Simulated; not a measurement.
# V12H4, PBE: a self-consistent calculation at fixed positions

Program: an electronic-structure code (development build), plane waves with its own PAW datasets. The cell is disordered. It was generated, and needn't be a real material.

## Input

Lengths are in Å, energies in eV and positions fractional. Keys for the starting density, mixing and convergence are left out.

```yaml
crystal:
  lattice:
    - [6.232956, 0.003999, -0.640989]
    - [-0.338369, 5.852593, -0.630542]
    - [-0.844655, -0.487042, 5.097977]
  atoms:
    - { symbol: V, position: [0.684441, 0.366962, 0.85449] }
    - { symbol: V, position: [0.160552, 0.55605, 0.226214] }
    - { symbol: V, position: [0.893577, 0.287457, 0.319861] }
    - { symbol: V, position: [0.387847, 0.638042, 0.921919] }
    - { symbol: V, position: [0.546645, 0.460715, 0.31042] }
    - { symbol: V, position: [0.189999, 0.983854, 0.27463] }
    - { symbol: V, position: [0.008987, 0.662945, 0.646379] }
    - { symbol: V, position: [0.530322, 0.047578, 0.102249] }
    - { symbol: V, position: [0.486008, 0.826686, 0.582224] }
    - { symbol: V, position: [0.804144, 0.729408, 0.193524] }
    - { symbol: V, position: [0.221719, 0.239536, 0.855362] }
    - { symbol: V, position: [0.848887, 0.035185, 0.652136] }
    - { symbol: H, position: [0.67317, 0.855568, 0.914184] }
    - { symbol: H, position: [0.934421, 0.004992, 0.352767] }
    - { symbol: H, position: [0.962439, 0.374315, 0.691235] }
    - { symbol: H, position: [0.594461, 0.207318, 0.44596] }
kpoints:
  mp_grid: { grid: [3, 3, 4], shift: [0.0, 0.0, 0.0] }
magnetization:
  spin_polarized: false
scf:
  occupations: { method: fermi_dirac }
  lower_state_search: "off"
hamiltonian:
  pseudopotentials: { kind: paw }
  xc: pbe
basis:
  ecutwfc: 420
```

## Result

- Free energy: -35006.2762 eV per cell, -2187.8923 eV per atom (its zero depends on the PAW datasets)
- Energy extrapolated to zero smearing: -35005.9914 eV per cell
- Valence electrons: 160
- k-points at the start of the run: 19
- Spin: not polarised

Electrons near each atom are the smooth valence density's integral over a sphere (radii in Å: V 1.40, H 0.66). The spheres may overlap, only waves up to 11 Å⁻¹ are summed, and the values aren't ionic charges.

| Atom | Electrons |
|---|---|
| V 1 | 12.40 |
| V 2 | 12.66 |
| V 3 | 12.81 |
| V 4 | 12.75 |
| V 5 | 12.80 |
| V 6 | 12.34 |
| V 7 | 12.46 |
| V 8 | 12.78 |
| V 9 | 12.55 |
| V 10 | 12.82 |
| V 11 | 12.38 |
| V 12 | 12.65 |
| H 13 | 0.75 |
| H 14 | 0.83 |
| H 15 | 0.73 |
| H 16 | 0.72 |

Long-wave Fourier components of the smooth valence density, as its integral over the cell times exp(-iG·r), in electrons:

| h k l | d, Å | Re | Im |
|---|---|---|---|
| 1 0 0 | 6.016 | -3.19 | 4.32 |
| 0 1 0 | 5.761 | -6.44 | 4.61 |
| 0 0 1 | 4.899 | 3.52 | -12.8 |
| 1 0 -1 | 4.447 | -14.6 | -7.07 |
| 1 -1 0 | 4.386 | -7.39 | 4.38 |
| 0 1 -1 | 4.187 | -8.85 | -11.4 |
| 1 1 0 | 3.967 | 6.43 | -2.26 |
| 1 1 -1 | 3.734 | -2.92 | 2.37 |
| 0 1 1 | 3.399 | -5.06 | -3.82 |
| 1 0 1 | 3.370 | -15.6 | -9.43 |
| 1 -1 -1 | 3.340 | 14.1 | -4.99 |
| 1 -1 1 | 3.200 | -7.00 | -1.85 |
| 2 0 0 | 3.008 | 3.06 | -0.18 |
| 2 0 -1 | 2.953 | -7.80 | -7.61 |

This state isn't known to be the ground state.
